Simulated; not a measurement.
# F12Fe2Nb2, PBE +U: a self-consistent calculation at fixed positions

Program: an electronic-structure code (development build), plane waves with its own PAW datasets. The cell matches entry 1000244 of the Crystallography Open Database, at 0.988 times its volume per atom.

## Input

Lengths are in Å, energies in eV and positions fractional. Keys for the starting density, mixing and convergence are left out.

```yaml
crystal:
  lattice:
    - [0.0, 3.10193584, 9.39289925]
    - [-2.68635767, -1.55096792, 9.39289925]
    - [2.68635767, -1.55096792, 9.39289925]
  atoms:
    - { symbol: F, position: [0.39455, 0.77675, 0.96115] }
    - { symbol: F, position: [0.89455, 0.27675, 0.46115] }
    - { symbol: F, position: [0.46115, 0.89455, 0.27675] }
    - { symbol: F, position: [0.96115, 0.39455, 0.77675] }
    - { symbol: F, position: [0.27675, 0.46115, 0.89455] }
    - { symbol: F, position: [0.77675, 0.96115, 0.39455] }
    - { symbol: F, position: [0.10545, 0.72325, 0.53885] }
    - { symbol: F, position: [0.60545, 0.22325, 0.03885] }
    - { symbol: F, position: [0.03885, 0.60545, 0.22325] }
    - { symbol: F, position: [0.53885, 0.10545, 0.72325] }
    - { symbol: F, position: [0.22325, 0.03885, 0.60545] }
    - { symbol: F, position: [0.72325, 0.53885, 0.10545] }
    - { symbol: Fe, position: [0.0, 0.0, 0.0] }
    - { symbol: Fe, position: [0.5, 0.5, 0.5] }
    - { symbol: Nb, position: [0.25, 0.25, 0.25] }
    - { symbol: Nb, position: [0.75, 0.75, 0.75] }
kpoints:
  mp_grid: { grid: [4, 4, 4], shift: [0.5, 0.5, 0.5] }
magnetization:
  spin_polarized: true
scf:
  occupations: { method: gaussian, width: 0.0284 }
hamiltonian:
  pseudopotentials: { kind: paw }
  xc: pbe
  hubbard:
    projectors: all-electron-ortho-atomic
    sites: [{ species: Fe, l: d, u_eff: 4.56 }]
basis:
  ecutwfc: 420
```

## Result

- Free energy: -27771.5044 eV per cell, -1735.7190 eV per atom (its zero depends on the PAW datasets)
- Energy extrapolated to zero smearing: -27771.5037 eV per cell
- Valence electrons: 142
- k-points at the start of the run: 32 (the crystal's symmetry wasn't imposed)
- Spin: collinear
- Total spin moment of the cell: about 6.0 μB

Electrons near each atom are the smooth valence density's integral over a sphere (radii in Å: F 0.96, Fe 1.40, Nb 1.40). The spheres may overlap, only waves up to 11 Å⁻¹ are summed, and the values aren't ionic charges. The spin moments are the program's own, from other spheres that don't overlap.

| Atom | Electrons | Spin moment, μB |
|---|---|---|
| F 1 | 6.78 | 0.01 |
| F 2 | 6.78 | 0.01 |
| F 3 | 6.78 | 0.00 |
| F 4 | 6.78 | 0.00 |
| F 5 | 6.78 | 0.01 |
| F 6 | 6.78 | 0.01 |
| F 7 | 6.78 | 0.01 |
| F 8 | 6.78 | 0.01 |
| F 9 | 6.78 | 0.00 |
| F 10 | 6.78 | 0.00 |
| F 11 | 6.78 | 0.01 |
| F 12 | 6.78 | 0.01 |
| Fe 13 | 15.13 | 3.41 |
| Fe 14 | 15.13 | 3.41 |
| Nb 15 | 12.50 | -0.39 |
| Nb 16 | 12.50 | -0.39 |

Long-wave Fourier components of the smooth valence density, as its integral over the cell times exp(-iG·r), in electrons:

| h k l | d, Å | Re | Im |
|---|---|---|---|
| 2 2 2 | 4.696 | 0.96 | 0.00 |
| 1 1 0 | 4.418 | 2.82 | 0.00 |
| 1 0 1 | 4.418 | 2.74 | 0.00 |
| 0 1 1 | 4.418 | 2.86 | 0.00 |
| 1 2 1 | 3.882 | 58.5 | 0.00 |
| 1 1 2 | 3.882 | 58.4 | 0.00 |
| 2 1 1 | 3.882 | 58.5 | 0.00 |
| 3 2 3 | 2.808 | 20.7 | 0.00 |
| 3 3 2 | 2.808 | 20.6 | 0.00 |
| 2 3 3 | 2.808 | 20.6 | 0.00 |
| 0 1 -1 | 2.686 | 7.28 | 0.00 |
| 1 -1 0 | 2.686 | 7.34 | 0.00 |
| 1 0 -1 | 2.686 | 7.15 | 0.00 |
| 3 4 3 | 2.410 | 11.6 | 0.00 |

This state isn't known to be the ground state.
